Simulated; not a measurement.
# La2Rb2O4, PBE: a self-consistent calculation at fixed positions

Program: an electronic-structure code (development build), plane waves with its own PAW datasets. The cell is strained, with displaced atoms. It was generated, and needn't be a real material.

## Input

Lengths are in Å, energies in eV and positions fractional. Keys for the starting density, mixing and convergence are left out.

```yaml
crystal:
  lattice:
    - [5.624532, 3.248383, -0.084463]
    - [-1.851573, 3.208076, -0.077109]
    - [1.868406, 0.923183, 6.535036]
  atoms:
    - { symbol: La, position: [0.0098, 0.5426, 0.502541] }
    - { symbol: La, position: [0.49274, 0.021828, 0.487207] }
    - { symbol: Rb, position: [0.003129, 0.996822, 0.003396] }
    - { symbol: Rb, position: [0.493222, 0.486334, 0.015353] }
    - { symbol: O, position: [0.291955, 0.551266, 0.670905] }
    - { symbol: O, position: [0.757954, 0.951794, 0.669876] }
    - { symbol: O, position: [0.245034, 0.010727, 0.334527] }
    - { symbol: O, position: [0.733788, 0.525084, 0.345739] }
kpoints:
  mp_grid: { grid: [3, 5, 3], shift: [0.5, 0.0, 0.0] }
magnetization:
  spin_polarized: false
scf:
  occupations: { method: fermi_dirac }
  lower_state_search: "off"
hamiltonian:
  pseudopotentials: { kind: paw }
  xc: pbe
basis:
  ecutwfc: 420
```

## Result

- Free energy: -21314.4142 eV per cell, -2664.3018 eV per atom (its zero depends on the PAW datasets)
- Energy extrapolated to zero smearing: -21314.4142 eV per cell
- Valence electrons: 64
- k-points at the start of the run: 23
- Spin: not polarised

Electrons near each atom are the smooth valence density's integral over a sphere (radii in Å: La 1.40, Rb 1.40, O 0.95). The spheres may overlap, only waves up to 11 Å⁻¹ are summed, and the values aren't ionic charges.

| Atom | Electrons |
|---|---|
| La 1 | 8.39 |
| La 2 | 8.48 |
| Rb 3 | 7.48 |
| Rb 4 | 7.49 |
| O 5 | 5.64 |
| O 6 | 5.63 |
| O 7 | 5.71 |
| O 8 | 5.65 |

Long-wave Fourier components of the smooth valence density, as the integral over the cell of the density times exp(-iG·r), in electrons:

| h k l | d, Å | Re | Im |
|---|---|---|---|
| 0 0 1 | 6.557 | -14.5 | -0.96 |
| 1 0 0 | 6.215 | -1.70 | -1.12 |
| 1 0 1 | 5.355 | 0.43 | 0.43 |
| 1 0 -1 | 3.970 | 1.15 | -0.41 |
| 0 1 0 | 3.702 | 0.25 | 4.00 |
| 1 0 2 | 3.327 | 0.68 | 0.04 |
| 0 1 -1 | 3.282 | 2.56 | -2.28 |
| 0 0 2 | 3.279 | 9.00 | 0.16 |
| 1 1 0 | 3.198 | 1.27 | 1.52 |
| 2 0 1 | 3.190 | 5.89 | -0.97 |
| 0 1 1 | 3.168 | -2.23 | -2.81 |
| 1 -1 0 | 3.163 | 3.25 | -2.22 |
| 2 0 0 | 3.107 | -0.78 | 1.67 |
| 1 -1 1 | 3.078 | -0.39 | 1.42 |

This state isn't known to be the ground state.
